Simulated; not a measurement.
# Ba2CaMoS6, r2SCAN: a self-consistent calculation at fixed positions

Program: an electronic-structure code (development build), plane waves with its own PAW datasets. The cell is a known structure type with other elements put in, then strained and with its atoms displaced. It was generated, and needn't be a real material.

## Input

Lengths are in Å, energies in eV and positions fractional. Keys for the starting density, mixing and convergence are left out.

```yaml
crystal:
  lattice:
    - [-0.183579, 4.930325, 4.760075]
    - [4.749084, -0.215544, 4.79204]
    - [4.576987, 4.790192, -0.043447]
  atoms:
    - { symbol: Ba, position: [0.262268, 0.285065, 0.218533] }
    - { symbol: Ba, position: [0.75027, 0.730057, 0.774009] }
    - { symbol: Ca, position: [0.016994, 0.952921, 0.03305] }
    - { symbol: Mo, position: [0.518928, 0.51283, 0.450104] }
    - { symbol: S, position: [0.742706, 0.294656, 0.233448] }
    - { symbol: S, position: [0.272335, 0.723223, 0.274419] }
    - { symbol: S, position: [0.283255, 0.745285, 0.728834] }
    - { symbol: S, position: [0.765935, 0.264517, 0.704199] }
    - { symbol: S, position: [0.289746, 0.249545, 0.701124] }
    - { symbol: S, position: [0.730902, 0.737739, 0.286969] }
kpoints:
  mp_grid: { grid: [3, 3, 4], shift: [0.0, 0.0, 0.5] }
magnetization:
  spin_polarized: false
scf:
  occupations: { method: fermi_dirac }
  lower_state_search: "off"
hamiltonian:
  pseudopotentials: { kind: paw }
  xc: r2scan
basis:
  ecutwfc: 500
```

## Result

- Free energy: -24166.2257 eV per cell, -2416.6226 eV per atom (its zero depends on the PAW datasets)
- Energy extrapolated to zero smearing: -24166.1758 eV per cell
- Valence electrons: 80
- k-points at the start of the run: 18
- Spin: not polarised

Electrons near each atom are the smooth valence density's integral over a sphere (radii in Å: Ba 1.40, Ca 1.40, Mo 1.40, S 1.32). The spheres may overlap, only waves up to 11 Å⁻¹ are summed, and the values aren't ionic charges.

| Atom | Electrons |
|---|---|
| Ba 1 | 7.32 |
| Ba 2 | 7.32 |
| Ca 3 | 8.84 |
| Mo 4 | 13.47 |
| S 5 | 5.70 |
| S 6 | 5.70 |
| S 7 | 5.47 |
| S 8 | 5.36 |
| S 9 | 5.41 |
| S 10 | 5.70 |

Long-wave Fourier components of the smooth valence density, as its integral over the cell times exp(-iG·r), in electrons:

| h k l | d, Å | Re | Im |
|---|---|---|---|
| 0 1 0 | 5.742 | -9.22 | 3.50 |
| 1 0 0 | 5.694 | -7.03 | 0.69 |
| 0 0 1 | 5.481 | -5.27 | -5.05 |
| 1 1 1 | 5.416 | -3.65 | -1.25 |
| 1 0 1 | 4.957 | 14.7 | 0.48 |
| 1 1 0 | 4.797 | 14.8 | -1.98 |
| 0 1 1 | 4.745 | 14.3 | 5.18 |
| 1 -1 0 | 3.561 | 17.0 | -2.73 |
| 0 1 -1 | 3.475 | 15.3 | -2.26 |
| 2 1 1 | 3.421 | 16.6 | -1.54 |
| 1 0 -1 | 3.379 | 16.1 | -2.81 |
| 1 2 1 | 3.368 | 16.3 | 2.28 |
| 1 1 2 | 3.309 | 15.1 | 1.61 |
| 1 -1 1 | 3.044 | -0.80 | -5.84 |

This state isn't known to be the ground state.
